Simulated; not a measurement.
# Ge2Zn2P4, r2SCAN: a self-consistent calculation at fixed positions

Program: an electronic-structure code (development build), plane waves with its own PAW datasets. The cell matches entry 2310649 of the Crystallography Open Database, at 1.044 times its volume per atom.

## Input

Lengths are in Å, energies in eV and positions fractional. Keys for the starting density, mixing and convergence are left out.

```yaml
crystal:
  lattice:
    - [0.0, 5.538289, 0.0]
    - [5.538289, 0.0, 0.0]
    - [2.769144, 2.769144, -5.457142]
  atoms:
    - { symbol: Ge, position: [0.5, 0.5, 0.0], spin: 0.125 }
    - { symbol: Ge, position: [0.25, 0.75, 0.5], spin: 0.125 }
    - { symbol: Zn, position: [0.0, 0.0, 0.0], spin: 0.125 }
    - { symbol: Zn, position: [0.75, 0.25, 0.5], spin: 0.125 }
    - { symbol: P, position: [0.375, 0.389, 0.75], spin: 0.125 }
    - { symbol: P, position: [0.611, 0.125, 0.25], spin: 0.125 }
    - { symbol: P, position: [0.875, 0.861, 0.75], spin: 0.125 }
    - { symbol: P, position: [0.139, 0.625, 0.25], spin: 0.125 }
kpoints:
  mp_grid: { grid: [4, 4, 4], shift: [0.0, 0.0, 0.5] }
magnetization:
  spin_polarized: true
scf:
  occupations: { method: fermi_dirac, width: 0.081 }
hamiltonian:
  pseudopotentials: { kind: paw }
  xc: r2scan
basis:
  ecutwfc: 500
total_charge: -1.0
```

## Result

- Free energy: -18287.6148 eV per cell, -2285.9519 eV per atom (its zero depends on the PAW datasets)
- Energy extrapolated to zero smearing: -18287.5662 eV per cell
- Valence electrons: 73
- k-points at the start of the run: 11
- Spin: collinear, with every site's spin moment under 0.01 μB

Electrons near each atom are the smooth valence density's integral over a sphere (radii in Å: Ge 1.40, Zn 1.40, P 1.39). The spheres may overlap, only waves up to 11 Å⁻¹ are summed, and the values aren't ionic charges.

| Atom | Electrons |
|---|---|
| Ge 1 | 13.27 |
| Ge 2 | 13.27 |
| Zn 3 | 11.44 |
| Zn 4 | 11.44 |
| P 5 | 4.69 |
| P 6 | 4.69 |
| P 7 | 4.69 |
| P 8 | 4.69 |

Long-wave Fourier components of the smooth valence density, as its integral over the cell times exp(-iG·r), in electrons:

| h k l | d, Å | Re | Im |
|---|---|---|---|
| 0 1 1 | 4.939 | -1.96 | -1.96 |
| 1 0 1 | 4.939 | -1.96 | 1.96 |
| 0 1 0 | 4.939 | -1.96 | 1.96 |
| 1 0 0 | 4.939 | -1.96 | -1.96 |
| 1 1 0 | 3.182 | 37.3 | 8.15 |
| 1 1 2 | 3.182 | 37.3 | -8.15 |
| 1 -1 1 | 3.182 | 37.3 | 8.15 |
| 1 -1 -1 | 3.182 | 37.3 | -8.15 |
| 0 1 2 | 3.041 | -0.94 | 0.94 |
| 0 1 -1 | 3.041 | -0.94 | -0.94 |
| 1 0 2 | 3.041 | -0.94 | -0.94 |
| 1 0 -1 | 3.041 | -0.94 | 0.94 |
| 0 2 1 | 2.769 | 28.7 | 0.00 |
| 2 0 1 | 2.769 | 28.7 | 0.00 |

This state isn't known to be the ground state.
